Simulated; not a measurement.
# GdAu2, HSE06: a self-consistent calculation at fixed positions

Program: an electronic-structure code (development build), plane waves with its own PAW datasets. The cell is a known structure type with other elements put in, then strained and with its atoms displaced. It was generated, and needn't be a real material.

## Input

Lengths are in Å, energies in eV and positions fractional. Keys for the starting density, mixing and convergence are left out.

```yaml
crystal:
  lattice:
    - [0.036215, 3.811678, 0.100243]
    - [3.774328, 0.036215, -0.12925]
    - [2.06242, 1.802067, -4.530857]
  atoms:
    - { symbol: Gd, position: [0.039231, 0.030733, 0.997853], spin: 7.0 }
    - { symbol: Au, position: [0.346704, 0.325247, 0.300053], spin: 0.0 }
    - { symbol: Au, position: [0.683063, 0.646095, 0.694758], spin: 0.0 }
kpoints:
  mp_grid: { grid: [3, 3, 2], shift: [0, 0, 0] }
magnetization:
  spin_polarized: true
scf:
  occupations: { method: cold, width: 0.0787 }
  lower_state_search: full
hamiltonian:
  pseudopotentials: { kind: paw }
  xc: hse06
basis:
  ecutwfc: 420
```

## Result

The hybrid ran on the mesh above. Its free energy and density were then corrected to a 5×5×4 mesh, by adding the change that a PBE run showed between the two meshes.

- Free energy: -35641.4810 eV per cell, -11880.4937 eV per atom (its zero depends on the PAW datasets)
- Valence electrons: 56
- k-points at the start of the run: 10
- Spin: collinear
- Total spin moment of the cell: about 7.2 μB

Electrons near each atom are the smooth valence density's integral over a sphere (radii in Å: Gd 1.40, Au 1.40). The spheres may overlap, only waves up to 11 Å⁻¹ are summed, and the values aren't ionic charges. The spin moments are the program's own, from other spheres that don't overlap.

| Atom | Electrons | Spin moment, μB |
|---|---|---|
| Gd 1 | 15.71 | 7.07 |
| Au 2 | 17.93 | -0.01 |
| Au 3 | 17.93 | -0.01 |

Long-wave Fourier components of the smooth valence density, as the integral over the cell of the density times exp(-iG·r), in electrons:

| h k l | d, Å | Re | Im |
|---|---|---|---|
| 0 0 1 | 4.503 | 3.70 | 0.02 |
| 1 0 0 | 3.577 | -1.66 | -1.67 |
| 0 1 1 | 3.565 | -5.08 | -3.92 |
| 1 0 1 | 3.440 | -6.15 | -1.34 |
| 0 1 0 | 3.392 | -2.62 | -3.46 |
| 1 1 1 | 2.707 | 29.4 | -3.58 |
| 1 -1 0 | 2.649 | 29.5 | -4.28 |
| 0 1 2 | 2.432 | 25.8 | 0.78 |
| 1 0 -1 | 2.422 | 26.3 | -4.16 |
| 1 -1 -1 | 2.375 | 1.65 | 0.78 |
| 1 1 2 | 2.332 | 4.49 | -3.31 |
| 1 1 0 | 2.309 | -1.01 | -3.37 |
| 1 0 2 | 2.297 | 23.6 | -2.68 |
| 0 1 -1 | 2.272 | 24.2 | -0.35 |

This state isn't known to be the ground state. The atoms' spin moments are those before the correction to the finer mesh.
